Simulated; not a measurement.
# Ge4La4, PBE with spin-orbit coupling: a self-consistent calculation at fixed positions

Program: an electronic-structure code (development build), plane waves with its own PAW datasets. The cell is strained, with displaced atoms. It was generated, and needn't be a real material.

## Input

Lengths are in Å, energies in eV and positions fractional. Keys for the starting density, mixing and convergence are left out.

```yaml
crystal:
  lattice:
    - [4.789347, 0.041999, 0.14041]
    - [2.331265, -6.964812, 0.062192]
    - [-0.207736, -0.007852, -6.86848]
  atoms:
    - { symbol: Ge, position: [0.370901, 0.242168, 0.458311] }
    - { symbol: Ge, position: [0.581358, 0.783234, 0.928832] }
    - { symbol: Ge, position: [0.626384, 0.814645, 0.515809] }
    - { symbol: Ge, position: [0.418857, 0.216032, 0.059978] }
    - { symbol: La, position: [0.050512, 0.921547, 0.25592] }
    - { symbol: La, position: [0.990435, 0.086804, 0.738743] }
    - { symbol: La, position: [0.177045, 0.565461, 0.699603] }
    - { symbol: La, position: [0.83064, 0.419571, 0.196307] }
kpoints:
  mp_grid: { grid: [4, 3, 3], shift: [0.0, 0.5, 0.0] }
magnetization:
  noncollinear: true
  spin_orbit: true
scf:
  occupations: { method: fermi_dirac }
hamiltonian:
  pseudopotentials: { kind: paw_fr }
  xc: pbe
basis:
  ecutwfc: 420
```

## Result

- Free energy: -42207.3071 eV per cell, -5275.9134 eV per atom (its zero depends on the PAW datasets)
- Energy extrapolated to zero smearing: -42207.2065 eV per cell
- Valence electrons: 100
- k-points at the start of the run: 19
- Spin: spinor wavefunctions, with every site's spin moment under 0.01 μB

Electrons near each atom are the smooth valence density's integral over a sphere (radii in Å: Ge 1.40, La 1.40). The spheres may overlap, only waves up to 11 Å⁻¹ are summed, and the values aren't ionic charges.

| Atom | Electrons |
|---|---|
| Ge 1 | 12.91 |
| Ge 2 | 12.78 |
| Ge 3 | 12.87 |
| Ge 4 | 12.90 |
| La 5 | 8.21 |
| La 6 | 8.21 |
| La 7 | 8.22 |
| La 8 | 8.25 |

Long-wave Fourier components of the smooth valence density, as its integral over the cell times exp(-iG·r), in electrons:

| h k l | d, Å | Re | Im |
|---|---|---|---|
| 0 1 0 | 6.985 | 10.7 | -2.18 |
| 0 0 1 | 6.859 | -2.44 | -1.19 |
| 0 1 1 | 4.898 | -13.9 | -1.73 |
| 0 1 -1 | 4.891 | 11.2 | -1.60 |
| 1 0 0 | 4.549 | -17.2 | -2.00 |
| 1 1 0 | 4.500 | -22.9 | 1.39 |
| 1 0 -1 | 3.895 | -3.46 | 2.50 |
| 1 1 -1 | 3.862 | 2.82 | -6.18 |
| 1 0 1 | 3.695 | -2.89 | 3.49 |
| 1 1 1 | 3.670 | 6.22 | -6.14 |
| 0 2 0 | 3.493 | -25.8 | 6.88 |
| 0 0 2 | 3.430 | 16.1 | -2.18 |
| 1 -1 0 | 3.366 | 16.8 | 1.84 |
| 1 2 0 | 3.307 | 20.3 | -3.53 |

This state isn't known to be the ground state.
